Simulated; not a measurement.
# AuIn2, PBE: a self-consistent calculation at fixed positions

Program: an electronic-structure code (development build), plane waves with its own PAW datasets. The cell matches entry 9009001 of the Crystallography Open Database, at 1.028 times its volume per atom.

## Input

Lengths are in Å, energies in eV and positions fractional. Keys for the starting density, mixing and convergence are left out.

```yaml
crystal:
  lattice:
    - [0.0, 3.281006, 3.281006]
    - [3.281006, 0.0, 3.281006]
    - [3.281006, 3.281006, 0.0]
  atoms:
    - { symbol: Au, position: [0.0, 0.0, 0.0] }
    - { symbol: In, position: [0.25, 0.25, 0.25] }
    - { symbol: In, position: [0.75, 0.75, 0.75] }
kpoints:
  mp_grid: { grid: [5, 5, 5], shift: [0.0, 0.0, 0.0] }
magnetization:
  spin_polarized: false
scf:
  occupations: { method: fermi_dirac, width: 0.1103 }
  lower_state_search: "off"
hamiltonian:
  pseudopotentials: { kind: paw }
  xc: pbe
basis:
  ecutwfc: 420
```

## Result

- Free energy: -24345.7253 eV per cell, -8115.2418 eV per atom (its zero depends on the PAW datasets)
- Energy extrapolated to zero smearing: -24345.7005 eV per cell
- Valence electrons: 45
- k-points at the start of the run: 10
- Spin: not polarised

Electrons near each atom are the smooth valence density's integral over a sphere (radii in Å: Au 1.40, In 1.40). The spheres may overlap, only waves up to 11 Å⁻¹ are summed, and the values aren't ionic charges.

| Atom | Electrons |
|---|---|
| Au 1 | 17.96 |
| In 2 | 11.46 |
| In 3 | 11.46 |

Long-wave Fourier components of the smooth valence density, as its integral over the cell times exp(-iG·r), in electrons:

| h k l | d, Å | Re | Im |
|---|---|---|---|
| 0 0 1 | 3.789 | 13.9 | 0.00 |
| 0 1 0 | 3.789 | 13.9 | 0.00 |
| 1 0 0 | 3.789 | 13.9 | 0.00 |
| 1 1 1 | 3.789 | 13.9 | 0.00 |
| 0 1 1 | 3.281 | -3.64 | 0.00 |
| 1 0 1 | 3.281 | -3.64 | 0.00 |
| 1 1 0 | 3.281 | -3.64 | 0.00 |
| 0 1 -1 | 2.320 | 20.3 | 0.00 |
| 1 0 -1 | 2.320 | 20.3 | 0.00 |
| 1 1 2 | 2.320 | 20.3 | 0.00 |
| 1 -1 0 | 2.320 | 20.3 | 0.00 |
| 1 2 1 | 2.320 | 20.3 | 0.00 |
| 2 1 1 | 2.320 | 20.3 | 0.00 |
| 0 1 2 | 1.978 | 6.83 | 0.00 |

This state isn't known to be the ground state.
